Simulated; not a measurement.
# Si2S2Hf2, PBE: a self-consistent calculation at fixed positions

Program: an electronic-structure code (development build), plane waves with its own PAW datasets. The cell is strained, with displaced atoms. It was generated, and needn't be a real material.

## Input

Lengths are in Å, energies in eV and positions fractional. Keys for the starting density, mixing and convergence are left out.

```yaml
crystal:
  lattice:
    - [3.46852, 0.032351, -0.008269]
    - [0.032351, 3.455487, -0.021198]
    - [-0.018792, -0.048177, 7.874843]
  atoms:
    - { symbol: Si, position: [0.996074, 0.007447, 0.00029] }
    - { symbol: Si, position: [0.508335, 0.535025, 0.986464] }
    - { symbol: S, position: [0.032798, 0.475807, 0.628078] }
    - { symbol: S, position: [0.502524, 0.013804, 0.370342] }
    - { symbol: Hf, position: [0.967528, 0.502735, 0.268046] }
    - { symbol: Hf, position: [0.50186, 0.982525, 0.724846] }
kpoints:
  mp_grid: { grid: [5, 5, 3], shift: [0.5, 0.0, 0.0] }
magnetization:
  spin_polarized: false
scf:
  occupations: { method: fermi_dirac }
  lower_state_search: "off"
hamiltonian:
  pseudopotentials: { kind: paw }
  xc: pbe
basis:
  ecutwfc: 420
```

## Result

- Free energy: -34524.7345 eV per cell, -5754.1224 eV per atom (its zero depends on the PAW datasets)
- Energy extrapolated to zero smearing: -34524.7280 eV per cell
- Valence electrons: 72
- k-points at the start of the run: 38
- Spin: not polarised

Electrons near each atom are the smooth valence density's integral over a sphere (radii in Å: Si 1.40, S 1.32, Hf 1.40). The spheres may overlap, only waves up to 11 Å⁻¹ are summed, and the values aren't ionic charges.

| Atom | Electrons |
|---|---|
| Si 1 | 3.83 |
| Si 2 | 3.84 |
| S 3 | 5.63 |
| S 4 | 5.62 |
| Hf 5 | 24.18 |
| Hf 6 | 24.24 |

Long-wave Fourier components of the smooth valence density, as the integral over the cell of the density times exp(-iG·r), in electrons:

| h k l | d, Å | Re | Im |
|---|---|---|---|
| 0 0 1 | 7.874 | -7.15 | 0.10 |
| 0 0 2 | 3.937 | -35.4 | -1.42 |
| 1 0 0 | 3.468 | -0.48 | 3.59 |
| 0 1 0 | 3.455 | -0.04 | 1.91 |
| 1 0 -1 | 3.179 | -3.06 | 31.4 |
| 0 1 -1 | 3.178 | 0.81 | -31.0 |
| 1 0 1 | 3.168 | 4.78 | -31.2 |
| 0 1 1 | 3.150 | -2.27 | 31.6 |
| 0 0 3 | 2.625 | 16.7 | 1.04 |
| 0 1 -2 | 2.613 | 0.15 | 2.65 |
| 1 0 -2 | 2.608 | 1.16 | -7.35 |
| 1 0 2 | 2.596 | -1.13 | 0.96 |
| 0 1 2 | 2.581 | 0.73 | -6.17 |
| 1 1 0 | 2.471 | -32.1 | -4.15 |

This state isn't known to be the ground state.
